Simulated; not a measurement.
# GeC2SClH, a composed functional: a self-consistent calculation at fixed positions

Program: an electronic-structure code (development build), plane waves with its own PAW datasets. The system is an isolated atom, molecule or cluster in a periodic box.

## Input

Lengths are in Å, energies in eV and positions fractional. Keys for the starting density, mixing and convergence are left out.

```yaml
crystal:
  lattice:
    - [15.389568, 0.0, 0.0]
    - [0.0, 15.558255, 0.0]
    - [0.0, 0.0, 14.501193]
  atoms:
    - { symbol: Ge, position: [0.511880654, 0.469687488, 0.503091027] }
    - { symbol: C, position: [0.435790415, 0.411690032, 0.452783856] }
    - { symbol: S, position: [0.366962164, 0.362983471, 0.38944307] }
    - { symbol: C, position: [0.589754803, 0.528704396, 0.560455909] }
    - { symbol: Cl, position: [0.607425376, 0.637016529, 0.530388684] }
    - { symbol: H, position: [0.633037836, 0.488872911, 0.61055693] }
kpoints:
  mp_grid: { grid: [1, 1, 1], shift: [0.0, 0.0, 0.0] }
magnetization:
  spin_polarized: false
scf:
  occupations: { method: fixed }
  lower_state_search: "off"
hamiltonian:
  pseudopotentials: { kind: paw }
  xc: { exchange: { pbe: 0.23, b88: 0.77 }, correlation: pbe }
basis:
  ecutwfc: 420
```

## Result

- Free energy: -6802.8415 eV per cell, -1133.8069 eV per atom (its zero depends on the PAW datasets)
- Valence electrons: 36
- k-points at the start of the run: 1
- Spin: not polarised

Electrons near each atom are the smooth valence density's integral over a sphere (radii in Å: Ge 1.40, C 1.06, S 1.32, Cl 1.28, H 0.66). The spheres may overlap, only waves up to 11 Å⁻¹ are summed, and the values aren't ionic charges.

| Atom | Electrons |
|---|---|
| Ge 1 | 13.96 |
| C 2 | 4.17 |
| S 3 | 5.58 |
| C 4 | 4.10 |
| Cl 5 | 6.31 |
| H 6 | 0.77 |

Long-wave Fourier components of the smooth valence density, as its integral over the cell times exp(-iG·r), in electrons:

| h k l | d, Å | Re | Im |
|---|---|---|---|
| 0 1 0 | 15.558 | -29.8 | -3.26 |
| 1 0 0 | 15.390 | -30.5 | 2.16 |
| 0 0 1 | 14.501 | -32.9 | -1.29 |
| 1 1 0 | 10.941 | 18.6 | 0.47 |
| 1 -1 0 | 10.941 | 33.1 | -5.16 |
| 0 1 1 | 10.608 | 23.1 | 2.54 |
| 0 1 -1 | 10.608 | 32.0 | 1.97 |
| 1 0 1 | 10.554 | 23.1 | -2.18 |
| 1 0 -1 | 10.554 | 33.3 | -3.43 |
| 1 1 1 | 8.734 | -11.0 | 2.00 |
| 1 1 -1 | 8.734 | -24.8 | -0.98 |
| 1 -1 1 | 8.734 | -29.8 | 3.34 |
| 1 -1 -1 | 8.734 | -30.9 | 6.26 |
| 0 2 0 | 7.779 | 16.2 | 5.89 |

This state isn't known to be the ground state.
